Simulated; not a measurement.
# LiCH6O3, a composed functional: a self-consistent calculation at fixed positions

Program: an electronic-structure code (development build), plane waves with its own PAW datasets. The system is an isolated atom, molecule or cluster in a periodic box.

## Input

Lengths are in Å, energies in eV and positions fractional. Keys for the starting density, mixing and convergence are left out.

```yaml
crystal:
  lattice:
    - [12.574748, 0.0, 0.0]
    - [0.0, 12.141195, 0.0]
    - [0.0, 0.0, 12.199946]
  atoms:
    - { symbol: Li, position: [0.496576459, 0.51206444, 0.489909874] }
    - { symbol: C, position: [0.389614426, 0.596126628, 0.410853365] }
    - { symbol: H, position: [0.355591768, 0.656491777, 0.460565477] }
    - { symbol: H, position: [0.435126188, 0.642048665, 0.341854015] }
    - { symbol: H, position: [0.331664718, 0.542751051, 0.382944625] }
    - { symbol: O, position: [0.615993049, 0.519175935, 0.421191199] }
    - { symbol: H, position: [0.668335282, 0.589363949, 0.419521557] }
    - { symbol: O, position: [0.44297781, 0.356503649, 0.499331286] }
    - { symbol: H, position: [0.372683695, 0.343508223, 0.539400101] }
    - { symbol: O, position: [0.49958844, 0.564472821, 0.637964297] }
    - { symbol: H, position: [0.454281198, 0.630498085, 0.658145985] }
kpoints:
  mp_grid: { grid: [1, 1, 1], shift: [0, 0, 0] }
magnetization:
  spin_polarized: true
scf:
  occupations: { method: fermi_dirac }
hamiltonian:
  pseudopotentials: { kind: paw }
  xc:
    exchange: pbe
    correlation: pbe
    exx: { coeff: 0.252, omega: 0.298 }
basis:
  ecutwfc: 420
```

## Result

- Free energy: -2245.6653 eV per cell, -204.1514 eV per atom (its zero depends on the PAW datasets)
- Valence electrons: 31
- k-points at the start of the run: 1
- Spin: collinear
- Total spin moment of the cell: about 3.0 μB

Electrons near each atom are the smooth valence density's integral over a sphere (radii in Å: Li 1.40, C 1.06, H 0.66, O 0.95). The spheres may overlap, only waves up to 11 Å⁻¹ are summed, and the values aren't ionic charges. The spin moments are the program's own, from other spheres that don't overlap.

| Atom | Electrons | Spin moment, μB |
|---|---|---|
| Li 1 | 4.17 | 0.02 |
| C 2 | 4.29 | 0.15 |
| H 3 | 0.93 | 0.00 |
| H 4 | 0.78 | 0.00 |
| H 5 | 0.94 | 0.00 |
| O 6 | 5.58 | 0.26 |
| H 7 | 0.81 | -0.01 |
| O 8 | 5.53 | 0.30 |
| H 9 | 0.92 | -0.01 |
| O 10 | 5.60 | 0.24 |
| H 11 | 0.95 | 0.00 |

Long-wave Fourier components of the smooth valence density, as its integral over the cell times exp(-iG·r), in electrons:

| h k l | d, Å | Re | Im |
|---|---|---|---|
| 1 0 0 | 12.575 | -25.9 | -2.52 |
| 0 0 1 | 12.200 | -25.5 | -1.65 |
| 0 1 0 | 12.141 | -25.2 | 2.87 |
| 1 0 1 | 8.756 | 21.4 | 1.99 |
| 1 0 -1 | 8.756 | 20.9 | 2.33 |
| 1 1 0 | 8.734 | 20.7 | -1.33 |
| 1 -1 0 | 8.734 | 21.2 | 2.47 |
| 0 1 1 | 8.606 | 21.0 | 0.54 |
| 0 1 -1 | 8.606 | 20.0 | -2.23 |
| 1 1 1 | 7.102 | -16.6 | -0.90 |
| 1 1 -1 | 7.102 | -16.0 | 0.31 |
| 1 -1 1 | 7.102 | -18.3 | 0.49 |
| 1 -1 -1 | 7.102 | -16.8 | -1.62 |
| 2 0 0 | 6.287 | 14.2 | 4.27 |

This state isn't known to be the ground state.
